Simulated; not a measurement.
# Ba2NiC6W, PBE with spin-orbit coupling: a self-consistent calculation at fixed positions

Program: an electronic-structure code (development build), plane waves with its own PAW datasets. The cell is a known structure type with other elements put in, at an estimated volume. It was generated, and needn't be a real material.

## Input

Lengths are in Å, energies in eV and positions fractional. Keys for the starting density, mixing and convergence are left out.

```yaml
crystal:
  lattice:
    - [0.0, 3.996949, 3.996949]
    - [3.996949, 0.0, 3.996949]
    - [3.996949, 3.996949, 0.0]
  atoms:
    - { symbol: Ba, position: [0.25, 0.25, 0.25] }
    - { symbol: Ba, position: [0.75, 0.75, 0.75] }
    - { symbol: Ni, position: [0.0, 0.0, 0.0] }
    - { symbol: C, position: [0.7375, 0.2625, 0.2625] }
    - { symbol: C, position: [0.2625, 0.7375, 0.2625] }
    - { symbol: C, position: [0.2625, 0.7375, 0.7375] }
    - { symbol: C, position: [0.7375, 0.2625, 0.7375] }
    - { symbol: C, position: [0.2625, 0.2625, 0.7375] }
    - { symbol: C, position: [0.7375, 0.7375, 0.2625] }
    - { symbol: W, position: [0.5, 0.5, 0.5] }
kpoints:
  mp_grid: { grid: [4, 4, 4], shift: [0.0, 0.0, 0.0] }
magnetization:
  noncollinear: true
  spin_orbit: true
scf:
  occupations: { method: fermi_dirac, width: 0.0951 }
hamiltonian:
  pseudopotentials: { kind: paw_fr }
  xc: pbe
basis:
  ecutwfc: 420
```

## Result

- Free energy: -29647.4017 eV per cell, -2964.7402 eV per atom (its zero depends on the PAW datasets)
- Energy extrapolated to zero smearing: -29647.2631 eV per cell
- Valence electrons: 76
- k-points at the start of the run: 8
- Spin: spinor wavefunctions, with every site's spin moment under 0.01 μB

Electrons near each atom are the smooth valence density's integral over a sphere (radii in Å: Ba 1.40, Ni 1.38, C 1.06, W 1.40). The spheres may overlap, only waves up to 11 Å⁻¹ are summed, and the values aren't ionic charges.

| Atom | Electrons |
|---|---|
| Ba 1 | 7.57 |
| Ba 2 | 7.57 |
| Ni 3 | 18.07 |
| C 4 | 3.69 |
| C 5 | 3.69 |
| C 6 | 3.69 |
| C 7 | 3.69 |
| C 8 | 3.69 |
| C 9 | 3.69 |
| W 10 | 14.30 |

Long-wave Fourier components of the smooth valence density, as its integral over the cell times exp(-iG·r), in electrons:

| h k l | d, Å | Re | Im |
|---|---|---|---|
| 0 0 1 | 4.615 | 3.80 | 0.00 |
| 0 1 0 | 4.615 | 3.80 | 0.00 |
| 1 0 0 | 4.615 | 3.80 | 0.00 |
| 1 1 1 | 4.615 | 3.80 | 0.00 |
| 0 1 1 | 3.997 | 20.0 | 0.00 |
| 1 0 1 | 3.997 | 20.0 | 0.00 |
| 1 1 0 | 3.997 | 20.0 | 0.00 |
| 0 1 -1 | 2.826 | 21.9 | 0.00 |
| 1 0 -1 | 2.826 | 21.9 | 0.00 |
| 1 1 2 | 2.826 | 21.9 | 0.00 |
| 1 2 1 | 2.826 | 21.9 | 0.00 |
| 1 -1 0 | 2.826 | 21.9 | 0.00 |
| 2 1 1 | 2.826 | 21.9 | 0.00 |
| 0 1 2 | 2.410 | 6.76 | 0.00 |

This state isn't known to be the ground state.
